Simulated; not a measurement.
# Na2Au2O4, B3LYP: a self-consistent calculation at fixed positions

Program: an electronic-structure code (development build), plane waves with its own PAW datasets. The cell is strained, with displaced atoms. It was generated, and needn't be a real material.

## Input

Lengths are in Å, energies in eV and positions fractional. Keys for the starting density, mixing and convergence are left out.

```yaml
crystal:
  lattice:
    - [3.974737, -0.038506, -0.006489]
    - [2.043577, -5.785902, -0.016037]
    - [0.00947, -0.012789, -5.621347]
  atoms:
    - { symbol: Na, position: [0.266535, 0.385859, 0.747975] }
    - { symbol: Na, position: [0.711204, 0.637344, 0.253957] }
    - { symbol: Au, position: [0.976819, 0.045555, 0.768387] }
    - { symbol: Au, position: [0.021507, 0.968778, 0.239811] }
    - { symbol: O, position: [0.062397, 0.781082, 0.987632] }
    - { symbol: O, position: [0.854301, 0.247358, 0.502041] }
    - { symbol: O, position: [0.888911, 0.19856, 0.0056] }
    - { symbol: O, position: [0.089674, 0.771596, 0.509904] }
kpoints:
  mp_grid: { grid: [4, 2, 2], shift: [0, 0, 0] }
magnetization:
  spin_polarized: false
scf:
  occupations: { method: cold, width: 0.0219 }
hamiltonian:
  pseudopotentials: { kind: paw }
  xc: b3lyp
basis:
  ecutwfc: 420
```

## Result

The hybrid ran on the mesh above. Its free energy and density were then corrected to a 5×3×3 mesh, by adding the change that a BLYP run showed between the two meshes.

- Free energy: -31575.1901 eV per cell, -3946.8988 eV per atom (its zero depends on the PAW datasets)
- Valence electrons: 80
- k-points at the start of the run: 12
- Spin: not polarised

Electrons near each atom are the smooth valence density's integral over a sphere (radii in Å: Na 1.40, Au 1.40, O 0.95). The spheres may overlap, only waves up to 11 Å⁻¹ are summed, and the values aren't ionic charges.

| Atom | Electrons |
|---|---|
| Na 1 | 8.27 |
| Na 2 | 8.30 |
| Au 3 | 19.37 |
| Au 4 | 18.86 |
| O 5 | 5.84 |
| O 6 | 5.69 |
| O 7 | 6.23 |
| O 8 | 5.72 |

Long-wave Fourier components of the smooth valence density, as its integral over the cell times exp(-iG·r), in electrons:

| h k l | d, Å | Re | Im |
|---|---|---|---|
| 0 1 0 | 5.766 | 24.1 | -0.40 |
| 0 0 1 | 5.621 | 2.40 | 0.58 |
| 0 1 1 | 4.034 | 20.8 | -1.23 |
| 0 1 -1 | 4.016 | -11.7 | 0.91 |
| 1 1 0 | 3.780 | 33.0 | 1.38 |
| 1 0 0 | 3.735 | 40.0 | 2.54 |
| 1 1 1 | 3.143 | -7.15 | 0.68 |
| 1 1 -1 | 3.130 | 11.3 | 0.38 |
| 1 0 1 | 3.113 | 13.6 | 1.36 |
| 1 0 -1 | 3.109 | -7.09 | -1.29 |
| 0 2 0 | 2.883 | 3.24 | -1.70 |
| 0 0 2 | 2.811 | -17.2 | 0.94 |
| 1 2 0 | 2.790 | 23.5 | -4.17 |
| 1 -1 0 | 2.736 | 22.5 | 1.07 |

This state isn't known to be the ground state.
